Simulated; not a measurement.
# Nd4Au2P4O2, PBE: a self-consistent calculation at fixed positions

Program: an electronic-structure code (development build), plane waves with its own PAW datasets. The cell is strained, with displaced atoms. It was generated, and needn't be a real material.

## Input

Lengths are in Å, energies in eV and positions fractional. Keys for the starting density, mixing and convergence are left out.

```yaml
crystal:
  lattice:
    - [-0.027896, 4.289747, 0.009707]
    - [7.458775, -2.19465, 0.092818]
    - [-1.099176, 2.134273, -7.529786]
  atoms:
    - { symbol: Nd, position: [0.121988, 0.946276, 0.686583] }
    - { symbol: Nd, position: [0.867696, 0.05639, 0.317286] }
    - { symbol: Nd, position: [0.160805, 0.619231, 0.264199] }
    - { symbol: Nd, position: [0.812578, 0.386006, 0.734718] }
    - { symbol: Au, position: [0.41502, 0.691235, 0.885681] }
    - { symbol: Au, position: [0.609491, 0.306438, 0.114857] }
    - { symbol: P, position: [0.149851, 0.261187, 0.969011] }
    - { symbol: P, position: [0.879081, 0.745115, 0.031648] }
    - { symbol: P, position: [0.542076, 0.65673, 0.557054] }
    - { symbol: P, position: [0.434616, 0.346409, 0.455872] }
    - { symbol: O, position: [0.280692, 0.93587, 0.368418] }
    - { symbol: O, position: [0.699648, 0.075126, 0.635566] }
kpoints:
  mp_grid: { grid: [5, 3, 3], shift: [0.5, 0.0, 0.5] }
magnetization:
  spin_polarized: false
scf:
  occupations: { method: fermi_dirac }
  lower_state_search: "off"
hamiltonian:
  pseudopotentials: { kind: paw }
  xc: pbe
basis:
  ecutwfc: 420
```

## Result

- Free energy: -59788.8559 eV per cell, -4982.4047 eV per atom (its zero depends on the PAW datasets)
- Energy extrapolated to zero smearing: -59787.6876 eV per cell
- Valence electrons: 126
- k-points at the start of the run: 23
- Spin: not polarised

Electrons near each atom are the smooth valence density's integral over a sphere (radii in Å: Nd 1.40, Au 1.40, P 1.39, O 0.95). The spheres may overlap, only waves up to 11 Å⁻¹ are summed, and the values aren't ionic charges.

| Atom | Electrons |
|---|---|
| Nd 1 | 11.52 |
| Nd 2 | 11.53 |
| Nd 3 | 11.54 |
| Nd 4 | 11.56 |
| Au 5 | 18.06 |
| Au 6 | 18.02 |
| P 7 | 4.68 |
| P 8 | 4.68 |
| P 9 | 4.60 |
| P 10 | 4.56 |
| O 11 | 5.64 |
| O 12 | 5.65 |

Long-wave Fourier components of the smooth valence density, as the integral over the cell of the density times exp(-iG·r), in electrons:

| h k l | d, Å | Re | Im |
|---|---|---|---|
| 0 0 1 | 7.520 | 7.01 | 0.48 |
| 0 1 0 | 7.354 | -2.35 | -0.29 |
| 0 1 -1 | 5.721 | -9.18 | 0.81 |
| 0 1 1 | 4.891 | -26.8 | -0.04 |
| 1 -1 1 | 4.026 | -7.66 | 2.57 |
| 1 0 0 | 4.007 | -7.18 | 1.99 |
| 1 -1 0 | 3.946 | -13.9 | -1.33 |
| 1 0 1 | 3.911 | -12.9 | -1.31 |
| 0 0 2 | 3.760 | -15.9 | -0.21 |
| 0 2 0 | 3.677 | -6.78 | -0.76 |
| 0 1 -2 | 3.581 | 19.4 | -0.62 |
| 0 2 -1 | 3.527 | -20.7 | -0.28 |
| 1 0 -1 | 3.252 | -11.6 | 3.18 |
| 1 -1 2 | 3.252 | -12.6 | 3.74 |

This state isn't known to be the ground state. Spin polarisation was switched off, and a magnetic state may lie much lower.
